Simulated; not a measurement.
# Br4Rb4F15, r2SCAN: a self-consistent calculation at fixed positions

Program: an electronic-structure code (development build), plane waves with its own PAW datasets. The cell is a crystal's, with a point defect. It was generated, and needn't be a real material.

## Input

Lengths are in Å, energies in eV and positions fractional. Keys for the starting density, mixing and convergence are left out.

```yaml
crystal:
  lattice:
    - [-2.857648, 9.609186, 5.914741]
    - [6.254168, 0.132355, 0.077905]
    - [3.122359, 3.16805, -5.711611]
  atoms:
    - { symbol: Br, position: [0.236468, 0.969696, 0.254772] }
    - { symbol: Br, position: [0.743773, 0.973966, 0.773802] }
    - { symbol: Br, position: [0.994241, 0.523694, 0.993851] }
    - { symbol: Br, position: [0.520855, 0.504108, 0.488276] }
    - { symbol: Rb, position: [0.106869, 0.219987, 0.617258] }
    - { symbol: Rb, position: [0.6276, 0.226244, 0.117803] }
    - { symbol: Rb, position: [0.397346, 0.757826, 0.86987] }
    - { symbol: Rb, position: [0.8647, 0.722606, 0.372605] }
    - { symbol: F, position: [0.405351, 0.261155, 0.180829] }
    - { symbol: F, position: [0.883553, 0.285631, 0.62084] }
    - { symbol: F, position: [0.1316, 0.465649, 0.857393] }
    - { symbol: F, position: [0.641078, 0.467082, 0.404667] }
    - { symbol: F, position: [0.212026, 0.938319, 0.979695] }
    - { symbol: F, position: [0.746977, 0.015873, 0.493873] }
    - { symbol: F, position: [0.497284, 0.777, 0.278887] }
    - { symbol: F, position: [0.975571, 0.740646, 0.7701] }
    - { symbol: F, position: [0.360054, 0.539089, 0.596812] }
    - { symbol: F, position: [0.845613, 0.528591, 0.091117] }
    - { symbol: F, position: [0.116298, 0.704845, 0.362564] }
    - { symbol: F, position: [0.613669, 0.738094, 0.832783] }
    - { symbol: F, position: [0.491903, 0.234643, 0.732859] }
    - { symbol: F, position: [0.254463, 0.040808, 0.497154] }
    - { symbol: F, position: [0.753136, 0.981601, 0.016241] }
kpoints:
  mp_grid: { grid: [2, 3, 3], shift: [0.5, 0.0, 0.5] }
magnetization:
  spin_polarized: false
scf:
  occupations: { method: fermi_dirac }
  lower_state_search: "off"
hamiltonian:
  pseudopotentials: { kind: paw }
  xc: r2scan
total_charge: -2
basis:
  ecutwfc: 500
```

## Result

- Free energy: -36411.3986 eV per cell, -1583.1043 eV per atom (its zero depends on the PAW datasets)
- Energy extrapolated to zero smearing: -36411.1682 eV per cell
- Valence electrons: 171
- k-points at the start of the run: 9
- Spin: not polarised

Electrons near each atom are the smooth valence density's integral over a sphere (radii in Å: Br 1.40, Rb 1.40, F 0.96). The spheres may overlap, only waves up to 11 Å⁻¹ are summed, and the values aren't ionic charges.

| Atom | Electrons |
|---|---|
| Br 1 | 6.29 |
| Br 2 | 6.99 |
| Br 3 | 7.09 |
| Br 4 | 7.34 |
| Rb 5 | 7.50 |
| Rb 6 | 7.50 |
| Rb 7 | 7.49 |
| Rb 8 | 7.50 |
| F 9 | 6.67 |
| F 10 | 6.70 |
| F 11 | 6.66 |
| F 12 | 6.82 |
| F 13 | 6.67 |
| F 14 | 6.73 |
| F 15 | 6.78 |
| F 16 | 6.87 |
| F 17 | 6.66 |
| F 18 | 6.73 |
| F 19 | 6.73 |
| F 20 | 6.78 |
| F 21 | 6.75 |
| F 22 | 6.69 |
| F 23 | 6.80 |

Long-wave Fourier components of the smooth valence density, as its integral over the cell times exp(-iG·r), in electrons:

| h k l | d, Å | Re | Im |
|---|---|---|---|
| 1 0 0 | 11.332 | -6.37 | 4.96 |
| 0 0 1 | 6.523 | -4.71 | 7.37 |
| 1 0 -1 | 5.798 | -0.84 | -4.96 |
| 2 0 0 | 5.666 | -4.85 | -2.57 |
| 0 1 0 | 5.556 | -1.98 | 9.66 |
| 1 0 1 | 5.519 | 4.38 | 10.7 |
| 0 1 1 | 5.496 | 7.12 | 6.56 |
| 1 -1 -1 | 5.447 | 9.37 | -4.54 |
| 1 -1 0 | 5.382 | -3.28 | -7.82 |
| 1 1 0 | 4.671 | -3.07 | 4.58 |
| 1 1 1 | 4.560 | -21.1 | 1.63 |
| 2 -1 -1 | 4.478 | 5.96 | -2.55 |
| 2 0 -1 | 4.404 | -0.08 | -10.1 |
| 2 -1 0 | 4.375 | -30.2 | -7.07 |

This state isn't known to be the ground state.
